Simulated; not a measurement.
# Ge6U2, PBE: a self-consistent calculation at fixed positions

Program: an electronic-structure code (development build), plane waves with its own PAW datasets. The cell matches entry 1538061 of the Crystallography Open Database, at 1.021 times its volume per atom.

## Input

Lengths are in Å, energies in eV and positions fractional. Keys for the starting density, mixing and convergence are left out.

```yaml
crystal:
  lattice:
    - [4.23601377, 4.23601377, 0.0]
    - [4.23601377, -4.23601377, 0.0]
    - [0.0, 0.0, 4.23601377]
  atoms:
    - { symbol: Ge, position: [0.25, 0.75, 0.5] }
    - { symbol: Ge, position: [0.75, 0.25, 0.5] }
    - { symbol: Ge, position: [0.25, 0.25, 0.5] }
    - { symbol: Ge, position: [0.75, 0.75, 0.5] }
    - { symbol: Ge, position: [0.0, 0.5, 0.0] }
    - { symbol: Ge, position: [0.5, 0.0, 0.0] }
    - { symbol: U, position: [0.0, 0.0, 0.0] }
    - { symbol: U, position: [0.5, 0.5, 0.0] }
kpoints:
  mp_grid: { grid: [3, 3, 4], shift: [0.5, 0.5, 0.0] }
magnetization:
  spin_polarized: true
scf:
  occupations: { method: methfessel_paxton, width: 0.0251 }
hamiltonian:
  pseudopotentials: { kind: paw }
  xc: pbe
basis:
  ecutwfc: 420
```

## Result

- Free energy: -53953.5987 eV per cell, -6744.1998 eV per atom (its zero depends on the PAW datasets)
- Energy extrapolated to zero smearing: -53953.5989 eV per cell
- Valence electrons: 112
- k-points at the start of the run: 9
- Spin: collinear
- Total spin moment of the cell: about 0.3 μB

Electrons near each atom are the smooth valence density's integral over a sphere (radii in Å: Ge 1.40, U 1.40). The spheres may overlap, only waves up to 11 Å⁻¹ are summed, and the values aren't ionic charges. The spin moments are the program's own, from other spheres that don't overlap.

| Atom | Electrons | Spin moment, μB |
|---|---|---|
| Ge 1 | 12.93 | 0.00 |
| Ge 2 | 12.93 | 0.00 |
| Ge 3 | 12.93 | 0.00 |
| Ge 4 | 12.93 | 0.00 |
| Ge 5 | 12.93 | 0.00 |
| Ge 6 | 12.93 | 0.00 |
| U 7 | 10.86 | 0.17 |
| U 8 | 10.86 | 0.17 |

Long-wave Fourier components of the smooth valence density, as the integral over the cell of the density times exp(-iG·r), in electrons:

| h k l | d, Å | Re | Im |
|---|---|---|---|
| 0 0 1 | 4.236 | -5.64 | 0.00 |
| 1 1 0 | 4.236 | -5.65 | 0.00 |
| 1 -1 0 | 4.236 | -5.65 | 0.00 |
| 0 2 0 | 2.995 | -8.66 | 0.00 |
| 1 1 1 | 2.995 | -8.66 | 0.00 |
| 1 1 -1 | 2.995 | -8.66 | 0.00 |
| 1 -1 1 | 2.995 | -8.66 | 0.00 |
| 1 -1 -1 | 2.995 | -8.66 | 0.00 |
| 2 0 0 | 2.995 | -8.66 | 0.00 |
| 0 2 1 | 2.446 | 57.9 | 0.00 |
| 0 2 -1 | 2.446 | 57.9 | 0.00 |
| 2 0 1 | 2.446 | 57.9 | 0.00 |
| 2 0 -1 | 2.446 | 57.9 | 0.00 |
| 0 0 2 | 2.118 | 50.4 | 0.00 |

This state isn't known to be the ground state. An open f shell has many self-consistent states, and a run often ends in a higher one.
